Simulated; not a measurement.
# PbLi2Ca, ωPBEh: a self-consistent calculation at fixed positions

Program: an electronic-structure code (development build), plane waves with its own PAW datasets. The cell is a known structure type with other elements put in, at an estimated volume. It was generated, and needn't be a real material.

## Input

Lengths are in Å, energies in eV and positions fractional. Keys for the starting density, mixing and convergence are left out.

```yaml
crystal:
  lattice:
    - [0.0, 3.383785, 3.383785]
    - [3.383785, 0.0, 3.383785]
    - [3.383785, 3.383785, 0.0]
  atoms:
    - { symbol: Pb, position: [0.0, 0.0, 0.0] }
    - { symbol: Li, position: [0.25, 0.25, 0.25] }
    - { symbol: Li, position: [0.5, 0.5, 0.5] }
    - { symbol: Ca, position: [0.75, 0.75, 0.75] }
kpoints:
  mp_grid: { grid: [3, 3, 3], shift: [0, 0, 0] }
magnetization:
  spin_polarized: false
scf:
  occupations: { method: fermi_dirac, width: 0.0402 }
hamiltonian:
  pseudopotentials: { kind: paw }
  xc: wpbeh
basis:
  ecutwfc: 420
```

## Result

The hybrid ran on the mesh above. Its free energy and density were then corrected to a 5×5×5 mesh, by adding the change that a PBE run showed between the two meshes.

- Free energy: -14127.0070 eV per cell, -3531.7517 eV per atom (its zero depends on the PAW datasets)
- Valence electrons: 30
- k-points at the start of the run: 4
- Spin: not polarised

Electrons near each atom are the smooth valence density's integral over a sphere (radii in Å: Pb 1.40, Li 1.40, Ca 1.40). The spheres may overlap, only waves up to 11 Å⁻¹ are summed, and the values aren't ionic charges.

| Atom | Electrons |
|---|---|
| Pb 1 | 12.33 |
| Li 2 | 2.78 |
| Li 3 | 2.61 |
| Ca 4 | 8.62 |

Long-wave Fourier components of the smooth valence density, as the integral over the cell of the density times exp(-iG·r), in electrons:

| h k l | d, Å | Re | Im |
|---|---|---|---|
| 0 0 1 | 3.907 | 7.48 | 4.59 |
| 0 1 0 | 3.907 | 7.48 | 4.59 |
| 1 0 0 | 3.907 | 7.48 | 4.59 |
| 1 1 1 | 3.907 | 7.48 | -4.59 |
| 0 1 1 | 3.384 | 2.26 | 0.00 |
| 1 0 1 | 3.384 | 2.26 | 0.00 |
| 1 1 0 | 3.384 | 2.26 | 0.00 |
| 0 1 -1 | 2.393 | 13.3 | 0.00 |
| 1 0 -1 | 2.393 | 13.3 | 0.00 |
| 1 1 2 | 2.393 | 13.3 | 0.00 |
| 1 2 1 | 2.393 | 13.3 | 0.00 |
| 1 -1 0 | 2.393 | 13.3 | 0.00 |
| 2 1 1 | 2.393 | 13.3 | 0.00 |
| 0 1 2 | 2.041 | 2.80 | -2.23 |

This state isn't known to be the ground state.
